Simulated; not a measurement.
# H4Cl4F6Cr2, PBEsol +U: a self-consistent calculation at fixed positions

Program: an electronic-structure code (development build), plane waves with its own PAW datasets. The cell is a known structure type with other elements put in, then strained and with its atoms displaced. It was generated, and needn't be a real material.

## Input

Lengths are in Å, energies in eV and positions fractional. Keys for the starting density, mixing and convergence are left out.

```yaml
crystal:
  lattice:
    - [9.414773, -0.02808, -0.031992]
    - [-0.011834, 3.956101, -0.027636]
    - [-0.023961, -0.049113, 7.202517]
  atoms:
    - { symbol: H, position: [0.104609, 0.226342, 0.043135] }
    - { symbol: H, position: [0.383071, 0.797895, 0.543142] }
    - { symbol: H, position: [0.883418, 0.207553, 0.035661] }
    - { symbol: H, position: [0.609666, 0.770765, 0.54355] }
    - { symbol: Cl, position: [0.257772, 0.241713, 0.192775] }
    - { symbol: Cl, position: [0.2384, 0.783676, 0.708655] }
    - { symbol: Cl, position: [0.757798, 0.246984, 0.201676] }
    - { symbol: Cl, position: [0.74625, 0.779775, 0.684137] }
    - { symbol: F, position: [0.993118, 0.741672, 0.211436] }
    - { symbol: F, position: [0.500333, 0.253014, 0.701985] }
    - { symbol: F, position: [0.012277, 0.297479, 0.500484] }
    - { symbol: F, position: [0.494117, 0.713875, 0.987715] }
    - { symbol: F, position: [0.990744, 0.278786, 0.921363] }
    - { symbol: F, position: [0.509125, 0.726464, 0.412482] }
    - { symbol: Cr, position: [0.994322, 0.325049, 0.26174], spin: 3.0 }
    - { symbol: Cr, position: [0.499081, 0.669967, 0.757377], spin: 3.0 }
kpoints:
  mp_grid: { grid: [2, 5, 3], shift: [0.5, 0.5, 0.5] }
magnetization:
  spin_polarized: true
scf:
  occupations: { method: fermi_dirac }
  lower_state_search: "off"
hamiltonian:
  pseudopotentials: { kind: paw }
  xc: pbesol
  hubbard:
    projectors: all-electron-ortho-atomic
    sites: [{ species: Cr, l: d, u: 6.47, j: 0.61 }]
basis:
  ecutwfc: 420
```

## Result

- Free energy: -15800.9908 eV per cell, -987.5619 eV per atom (its zero depends on the PAW datasets)
- Energy extrapolated to zero smearing: -15800.9908 eV per cell
- Valence electrons: 102
- k-points at the start of the run: 15
- Spin: collinear
- Total spin moment of the cell: about 6.0 μB

Electrons near each atom are the smooth valence density's integral over a sphere (radii in Å: H 0.66, Cl 1.28, F 0.96, Cr 1.40). The spheres may overlap, only waves up to 11 Å⁻¹ are summed, and the values aren't ionic charges. The spin moments are the program's own, from other spheres that don't overlap.

| Atom | Electrons | Spin moment, μB |
|---|---|---|
| H 1 | 0.52 | 0.00 |
| H 2 | 0.47 | 0.00 |
| H 3 | 0.56 | 0.00 |
| H 4 | 0.60 | 0.00 |
| Cl 5 | 6.10 | 0.00 |
| Cl 6 | 6.08 | 0.00 |
| Cl 7 | 6.21 | -0.01 |
| Cl 8 | 6.19 | 0.00 |
| F 9 | 6.79 | 0.02 |
| F 10 | 6.79 | 0.02 |
| F 11 | 6.71 | 0.01 |
| F 12 | 6.76 | 0.03 |
| F 13 | 6.61 | 0.00 |
| F 14 | 6.59 | 0.01 |
| Cr 15 | 14.46 | 2.12 |
| Cr 16 | 14.65 | 2.08 |

Long-wave Fourier components of the smooth valence density, as its integral over the cell times exp(-iG·r), in electrons:

| h k l | d, Å | Re | Im |
|---|---|---|---|
| 1 0 0 | 9.415 | 0.31 | 0.70 |
| 0 0 1 | 7.202 | -0.65 | 0.09 |
| 1 0 -1 | 5.739 | 1.24 | 30.1 |
| 1 0 1 | 5.702 | 3.52 | -31.7 |
| 2 0 0 | 4.707 | 39.9 | 0.99 |
| 0 1 0 | 3.956 | -12.9 | -0.18 |
| 2 0 -1 | 3.953 | -2.56 | 3.12 |
| 2 0 1 | 3.928 | 1.73 | 3.49 |
| 1 -1 0 | 3.655 | -0.39 | 30.6 |
| 1 1 0 | 3.639 | -0.63 | -31.2 |
| 0 0 2 | 3.601 | -23.9 | -4.69 |
| 0 1 -1 | 3.488 | 16.9 | -2.92 |
| 0 1 1 | 3.447 | -17.0 | -0.83 |
| 1 0 -2 | 3.371 | 0.00 | -0.17 |

This state isn't known to be the ground state.
